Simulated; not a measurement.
# MoO5CoSr2, r2SCAN: a self-consistent calculation at fixed positions

Program: an electronic-structure code (development build), plane waves with its own PAW datasets. The cell is a crystal's, with a point defect. It was generated, and needn't be a real material.

## Input

Lengths are in Å, energies in eV and positions fractional. Keys for the starting density, mixing and convergence are left out.

```yaml
crystal:
  lattice:
    - [-0.040412, 3.984609, 4.033341]
    - [3.953126, -0.006709, 3.999638]
    - [3.978495, 3.976275, -0.032078]
  atoms:
    - { symbol: Mo, position: [0.972616, 0.94539, 0.993667] }
    - { symbol: O, position: [0.658804, 0.285876, 0.303456] }
    - { symbol: O, position: [0.247483, 0.795085, 0.267558] }
    - { symbol: O, position: [0.263172, 0.757913, 0.716743] }
    - { symbol: O, position: [0.745032, 0.249799, 0.772652] }
    - { symbol: O, position: [0.758906, 0.731511, 0.25683] }
    - { symbol: Co, position: [0.435483, 0.515388, 0.536841] }
    - { symbol: Sr, position: [0.207509, 0.298651, 0.253896] }
    - { symbol: Sr, position: [0.790298, 0.723827, 0.731007] }
kpoints:
  mp_grid: { grid: [4, 4, 4], shift: [0.5, 0.5, 0.0] }
magnetization:
  spin_polarized: false
scf:
  occupations: { method: fermi_dirac }
  lower_state_search: "off"
hamiltonian:
  pseudopotentials: { kind: paw }
  xc: r2scan
basis:
  ecutwfc: 500
```

## Result

- Free energy: -20055.9755 eV per cell, -2228.4417 eV per atom (its zero depends on the PAW datasets)
- Energy extrapolated to zero smearing: -20055.9123 eV per cell
- Valence electrons: 81
- k-points at the start of the run: 32
- Spin: not polarised

Electrons near each atom are the smooth valence density's integral over a sphere (radii in Å: Mo 1.40, O 0.95, Co 1.39, Sr 1.40). The spheres may overlap, only waves up to 11 Å⁻¹ are summed, and the values aren't ionic charges.

| Atom | Electrons |
|---|---|
| Mo 1 | 13.58 |
| O 2 | 5.64 |
| O 3 | 5.65 |
| O 4 | 5.84 |
| O 5 | 5.74 |
| O 6 | 5.82 |
| Co 7 | 17.80 |
| Sr 8 | 8.04 |
| Sr 9 | 8.04 |

Long-wave Fourier components of the smooth valence density, as its integral over the cell times exp(-iG·r), in electrons:

| h k l | d, Å | Re | Im |
|---|---|---|---|
| 1 0 0 | 4.651 | -2.86 | 0.52 |
| 0 0 1 | 4.638 | -7.83 | -1.61 |
| 0 1 0 | 4.599 | -8.05 | 10.2 |
| 1 1 1 | 4.589 | -7.09 | 9.68 |
| 1 1 0 | 4.032 | 24.6 | 9.52 |
| 0 1 1 | 3.986 | 16.0 | -1.09 |
| 1 0 1 | 3.984 | 16.2 | 6.24 |
| 1 0 -1 | 2.858 | 22.5 | 7.04 |
| 2 1 1 | 2.834 | 19.5 | 14.9 |
| 0 1 -1 | 2.833 | 23.0 | 1.72 |
| 1 -1 0 | 2.823 | 13.7 | 0.11 |
| 1 1 2 | 2.812 | 14.4 | 5.56 |
| 1 2 1 | 2.812 | 19.3 | 1.78 |
| 2 1 0 | 2.438 | -10.5 | -8.39 |

This state isn't known to be the ground state.
